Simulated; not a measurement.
# Ba2Mn4O6, r2SCAN: a self-consistent calculation at fixed positions

Program: an electronic-structure code (development build), plane waves with its own PAW datasets. The cell matches entry 2002227 of the Crystallography Open Database, at 0.967 times its volume per atom.

## Input

Lengths are in Å, energies in eV and positions fractional. Keys for the starting density, mixing and convergence are left out.

```yaml
crystal:
  lattice:
    - [-5.42180389, 2.16783168, 1.75601782]
    - [10.84360777, -4.33566336, 3.51203564]
    - [5.42180389, 2.16783168, -1.75601782]
  atoms:
    - { symbol: Ba, position: [0.5, 0.25, 0.0], spin: 0.0 }
    - { symbol: Ba, position: [0.5, 0.75, 0.0], spin: 0.0 }
    - { symbol: Mn, position: [0.5, 0.09415, 0.6883], spin: 4.5 }
    - { symbol: Mn, position: [0.5, 0.59415, 0.6883], spin: -4.5 }
    - { symbol: Mn, position: [0.5, 0.40585, 0.3117], spin: 4.5 }
    - { symbol: Mn, position: [0.5, 0.90585, 0.3117], spin: -4.5 }
    - { symbol: O, position: [0.0, 0.1015, 0.203], spin: 0.0 }
    - { symbol: O, position: [0.0, 0.6015, 0.203], spin: 0.0 }
    - { symbol: O, position: [0.0, 0.3985, 0.797], spin: 0.0 }
    - { symbol: O, position: [0.0, 0.8985, 0.797], spin: 0.0 }
    - { symbol: O, position: [0.5, 0.0, 0.5], spin: 0.0 }
    - { symbol: O, position: [0.5, 0.5, 0.5], spin: 0.0 }
kpoints:
  mp_grid: { grid: [7, 3, 5], shift: [0.5, 0.0, 0.0] }
magnetization:
  spin_polarized: true
scf:
  occupations: { method: fermi_dirac }
hamiltonian:
  pseudopotentials: { kind: paw }
  xc: r2scan
basis:
  ecutwfc: 500
```

## Result

- Free energy: -30967.6087 eV per cell, -2580.6341 eV per atom (its zero depends on the PAW datasets)
- Energy extrapolated to zero smearing: -30967.6081 eV per cell
- Valence electrons: 116
- k-points at the start of the run: 53
- Spin: collinear
- Total spin moment of the cell: about 0.0 μB

Electrons near each atom are the smooth valence density's integral over a sphere (radii in Å: Ba 1.40, Mn 1.40, O 0.95). The spheres may overlap, only waves up to 11 Å⁻¹ are summed, and the values aren't ionic charges. The spin moments are the program's own, from other spheres that don't overlap.

| Atom | Electrons | Spin moment, μB |
|---|---|---|
| Ba 1 | 7.43 | -0.01 |
| Ba 2 | 7.43 | 0.01 |
| Mn 3 | 14.37 | 3.93 |
| Mn 4 | 14.37 | -3.93 |
| Mn 5 | 14.37 | 3.93 |
| Mn 6 | 14.37 | -3.93 |
| O 7 | 5.72 | 0.09 |
| O 8 | 5.72 | -0.09 |
| O 9 | 5.72 | 0.09 |
| O 10 | 5.72 | -0.09 |
| O 11 | 5.70 | 0.00 |
| O 12 | 5.70 | 0.00 |

Long-wave Fourier components of the smooth valence density, as its integral over the cell times exp(-iG·r), in electrons:

| h k l | d, Å | Re | Im |
|---|---|---|---|
| 1 -2 -1 | 5.422 | -30.9 | 0.00 |
| 0 0 1 | 4.026 | -11.9 | 0.00 |
| 1 -2 0 | 4.026 | -11.9 | 0.00 |
| 1 0 -1 | 3.341 | 23.8 | 0.00 |
| 0 2 0 | 3.341 | 23.8 | 0.00 |
| 1 -2 -2 | 2.776 | 20.0 | 0.00 |
| 2 -4 -1 | 2.776 | 20.0 | 0.00 |
| 0 2 -1 | 2.729 | -36.2 | 0.00 |
| 1 0 0 | 2.729 | -36.2 | 0.00 |
| 2 -4 -2 | 2.711 | 21.4 | 0.00 |
| 2 -2 -2 | 2.519 | -43.1 | 0.00 |
| 1 -4 -1 | 2.519 | -43.1 | 0.00 |
| 1 0 -2 | 2.438 | 1.08 | 0.00 |
| 2 -2 -1 | 2.438 | 1.08 | 0.00 |

This state isn't known to be the ground state.
